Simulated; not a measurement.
# Tl2K2O2, a composed functional: a self-consistent calculation at fixed positions

Program: an electronic-structure code (development build), plane waves with its own PAW datasets. The cell is strained, with displaced atoms. It was generated, and needn't be a real material.

## Input

Lengths are in Å, energies in eV and positions fractional. Keys for the starting density, mixing and convergence are left out.

```yaml
crystal:
  lattice:
    - [0.007804, 3.582164, -0.037555]
    - [5.918513, -1.777213, 0.080219]
    - [1.585562, 0.066358, -5.921356]
  atoms:
    - { symbol: Tl, position: [0.417776, 0.736465, 0.852211] }
    - { symbol: Tl, position: [0.639893, 0.292568, 0.16901] }
    - { symbol: K, position: [0.125881, 0.271823, 0.646103] }
    - { symbol: K, position: [0.939641, 0.759696, 0.280489] }
    - { symbol: O, position: [0.754034, 0.499252, 0.728986] }
    - { symbol: O, position: [0.227798, 0.525008, 0.253405] }
kpoints:
  mp_grid: { grid: [5, 3, 3], shift: [0.0, 0.5, 0.0] }
magnetization:
  spin_polarized: false
scf:
  occupations: { method: fermi_dirac }
  lower_state_search: "off"
hamiltonian:
  pseudopotentials: { kind: paw }
  xc: { exchange: r2scan, correlation: pbesol }
basis:
  ecutwfc: 500
```

## Result

- Free energy: -27177.0566 eV per cell, -4529.5094 eV per atom (its zero depends on the PAW datasets)
- Energy extrapolated to zero smearing: -27177.0566 eV per cell
- Valence electrons: 56
- k-points at the start of the run: 23
- Spin: not polarised

Electrons near each atom are the smooth valence density's integral over a sphere (radii in Å: Tl 1.40, K 1.40, O 0.95). The spheres may overlap, only waves up to 11 Å⁻¹ are summed, and the values aren't ionic charges.

| Atom | Electrons |
|---|---|
| Tl 1 | 11.27 |
| Tl 2 | 11.29 |
| K 3 | 8.02 |
| K 4 | 8.18 |
| O 5 | 5.59 |
| O 6 | 5.70 |

Long-wave Fourier components of the smooth valence density, as the integral over the cell of the density times exp(-iG·r), in electrons:

| h k l | d, Å | Re | Im |
|---|---|---|---|
| 0 0 1 | 5.936 | 4.84 | -2.20 |
| 0 1 0 | 5.737 | -15.6 | 1.25 |
| 0 1 1 | 4.759 | -3.38 | 4.44 |
| 0 1 -1 | 3.692 | 2.31 | 3.19 |
| 1 -1 0 | 3.420 | -3.68 | -0.15 |
| 1 0 0 | 3.418 | -1.96 | 0.29 |
| 1 0 1 | 3.091 | -6.03 | -1.43 |
| 1 -1 -1 | 3.035 | 2.77 | -2.74 |
| 0 0 2 | 2.968 | -20.7 | -3.21 |
| 0 1 2 | 2.953 | -9.11 | 0.30 |
| 1 -1 1 | 2.896 | -14.1 | 2.49 |
| 0 2 1 | 2.878 | -1.89 | 1.13 |
| 0 2 0 | 2.868 | -13.1 | 2.84 |
| 1 0 -1 | 2.848 | -11.1 | 4.85 |

This state isn't known to be the ground state.
